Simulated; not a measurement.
# DyPd3B, a composed functional: a self-consistent calculation at fixed positions

Program: an electronic-structure code (development build), plane waves with its own PAW datasets. The cell is strained, with displaced atoms. It was generated, and needn't be a real material.

## Input

Lengths are in Å, energies in eV and positions fractional. Keys for the starting density, mixing and convergence are left out.

```yaml
crystal:
  lattice:
    - [4.276388, -0.211398, -0.087069]
    - [-0.211398, 3.954825, -0.148648]
    - [-0.087069, -0.148648, 4.265062]
  atoms:
    - { symbol: Dy, position: [0.984908, 0.962992, 0.971406] }
    - { symbol: Pd, position: [0.952779, 0.49362, 0.544967] }
    - { symbol: Pd, position: [0.479887, 0.942694, 0.548149] }
    - { symbol: Pd, position: [0.492381, 0.541319, 0.012629] }
    - { symbol: B, position: [0.530016, 0.509613, 0.501309] }
kpoints:
  mp_grid: { grid: [4, 5, 4], shift: [0.5, 0.0, 0.5] }
magnetization:
  spin_polarized: false
scf:
  occupations: { method: fermi_dirac }
  lower_state_search: "off"
hamiltonian:
  pseudopotentials: { kind: paw }
  xc: { exchange: { slater: 0.55, pbe: 0.45 }, correlation: lyp }
basis:
  ecutwfc: 420
```

## Result

- Free energy: -31196.3604 eV per cell, -6239.2721 eV per atom (its zero depends on the PAW datasets)
- Energy extrapolated to zero smearing: -31195.9536 eV per cell
- Valence electrons: 77
- k-points at the start of the run: 40
- Spin: not polarised

Electrons near each atom are the smooth valence density's integral over a sphere (radii in Å: Dy 1.40, Pd 1.40, B 1.15). The spheres may overlap, only waves up to 11 Å⁻¹ are summed, and the values aren't ionic charges.

| Atom | Electrons |
|---|---|
| Dy 1 | 18.23 |
| Pd 2 | 17.83 |
| Pd 3 | 17.94 |
| Pd 4 | 17.69 |
| B 5 | 4.04 |

Long-wave Fourier components of the smooth valence density, as its integral over the cell times exp(-iG·r), in electrons:

| h k l | d, Å | Re | Im |
|---|---|---|---|
| 1 0 0 | 4.256 | -1.41 | 3.58 |
| 0 0 1 | 4.253 | 0.09 | 9.93 |
| 0 1 0 | 3.931 | -1.60 | 11.5 |
| 1 0 -1 | 3.081 | 3.35 | -4.52 |
| 1 -1 0 | 3.052 | 2.49 | 1.35 |
| 0 1 -1 | 3.002 | 4.49 | -0.83 |
| 1 0 1 | 2.941 | 1.67 | 1.32 |
| 0 1 1 | 2.784 | 1.58 | 5.08 |
| 1 1 0 | 2.748 | 3.22 | -7.44 |
| 1 -1 1 | 2.510 | 37.9 | -2.46 |
| 1 -1 -1 | 2.450 | 36.0 | 5.96 |
| 1 1 -1 | 2.400 | 33.0 | 12.7 |
| 1 1 1 | 2.225 | 33.0 | 4.58 |
| 2 0 0 | 2.128 | 32.2 | 8.77 |

This state isn't known to be the ground state.
